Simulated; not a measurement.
# Co8B2Nd2, PBE +U: a self-consistent calculation at fixed positions

Program: an electronic-structure code (development build), plane waves with its own PAW datasets. The cell matches entry 1511070 of the Crystallography Open Database, at 0.992 times its volume per atom.

## Input

Lengths are in Å, energies in eV and positions fractional. Keys for the starting density, mixing and convergence are left out.

```yaml
crystal:
  lattice:
    - [5.08051688, 0.0, 0.0]
    - [-2.54025844, 4.39985329, 0.0]
    - [0.0, 0.0, 6.83885047]
  atoms:
    - { symbol: Co, position: [0.3333, 0.6667, 0.0], spin: 3.0 }
    - { symbol: Co, position: [0.6666, 0.3333, 0.0], spin: 3.0 }
    - { symbol: B, position: [0.3333, 0.6667, 0.5], spin: 0.0 }
    - { symbol: B, position: [0.6666, 0.3333, 0.5], spin: 0.0 }
    - { symbol: Co, position: [0.5, 0.0, 0.285], spin: 3.0 }
    - { symbol: Co, position: [0.5, 0.5, 0.285], spin: 3.0 }
    - { symbol: Co, position: [0.0, 0.5, 0.285], spin: 3.0 }
    - { symbol: Co, position: [0.0, 0.5, 0.715], spin: 3.0 }
    - { symbol: Co, position: [0.5, 0.5, 0.715], spin: 3.0 }
    - { symbol: Co, position: [0.5, 0.0, 0.715], spin: 3.0 }
    - { symbol: Nd, position: [0.0, 0.0, 0.0], spin: -3.0 }
    - { symbol: Nd, position: [0.0, 0.0, 0.5], spin: -3.0 }
kpoints:
  mp_grid: { grid: [4, 4, 3], shift: [0.0, 0.0, 0.0] }
magnetization:
  spin_polarized: true
scf:
  occupations: { method: fermi_dirac }
hamiltonian:
  pseudopotentials: { kind: paw }
  xc: pbe
  hubbard:
    projectors: all-electron-ortho-atomic
    sites:
      - { species: Co, l: d, u: 6.18, j: 0.66 }
      - { species: Nd, l: f, u: 3.83, j: 0.92 }
basis:
  ecutwfc: 420
```

## Result

- Free energy: -55963.4443 eV per cell, -4663.6204 eV per atom (its zero depends on the PAW datasets)
- Energy extrapolated to zero smearing: -55963.3572 eV per cell
- Valence electrons: 170
- k-points at the start of the run: 26 (the crystal's symmetry wasn't imposed)
- Spin: collinear
- Total spin moment of the cell: about 6.8 μB

Electrons near each atom are the smooth valence density's integral over a sphere (radii in Å: Co 1.39, B 1.15, Nd 1.40). The spheres may overlap, only waves up to 11 Å⁻¹ are summed, and the values aren't ionic charges. The spin moments are the program's own, from other spheres that don't overlap.

| Atom | Electrons | Spin moment, μB |
|---|---|---|
| Co 1 | 16.82 | 1.80 |
| Co 2 | 16.82 | 1.80 |
| B 3 | 3.08 | -0.10 |
| B 4 | 3.08 | -0.10 |
| Co 5 | 17.07 | 1.64 |
| Co 6 | 17.06 | 1.69 |
| Co 7 | 17.07 | 1.67 |
| Co 8 | 17.07 | 1.66 |
| Co 9 | 17.07 | 1.64 |
| Co 10 | 17.07 | 1.66 |
| Nd 11 | 11.70 | -3.23 |
| Nd 12 | 11.69 | -3.17 |

Long-wave Fourier components of the smooth valence density, as its integral over the cell times exp(-iG·r), in electrons:

| h k l | d, Å | Re | Im |
|---|---|---|---|
| 0 0 1 | 6.839 | 5.82 | 0.01 |
| 1 0 0 | 4.400 | -27.0 | 0.00 |
| 1 -1 0 | 4.400 | -27.1 | -0.01 |
| 0 1 0 | 4.400 | -27.0 | 0.00 |
| 1 0 1 | 3.700 | -6.02 | 0.00 |
| 1 0 -1 | 3.700 | -6.02 | -0.01 |
| 1 -1 1 | 3.700 | -5.96 | 0.03 |
| 1 -1 -1 | 3.700 | -5.96 | -0.04 |
| 0 1 1 | 3.700 | -6.02 | 0.00 |
| 0 1 -1 | 3.700 | -6.02 | 0.00 |
| 0 0 2 | 3.419 | -27.2 | -0.01 |
| 1 0 2 | 2.700 | 19.7 | 0.01 |
| 1 0 -2 | 2.700 | 19.7 | -0.01 |
| 1 -1 2 | 2.700 | 19.7 | -0.01 |

A later search on this cell and these settings reached a lower state, so the state above isn't the ground state. An open f shell has many self-consistent states, and a run often ends in a higher one.
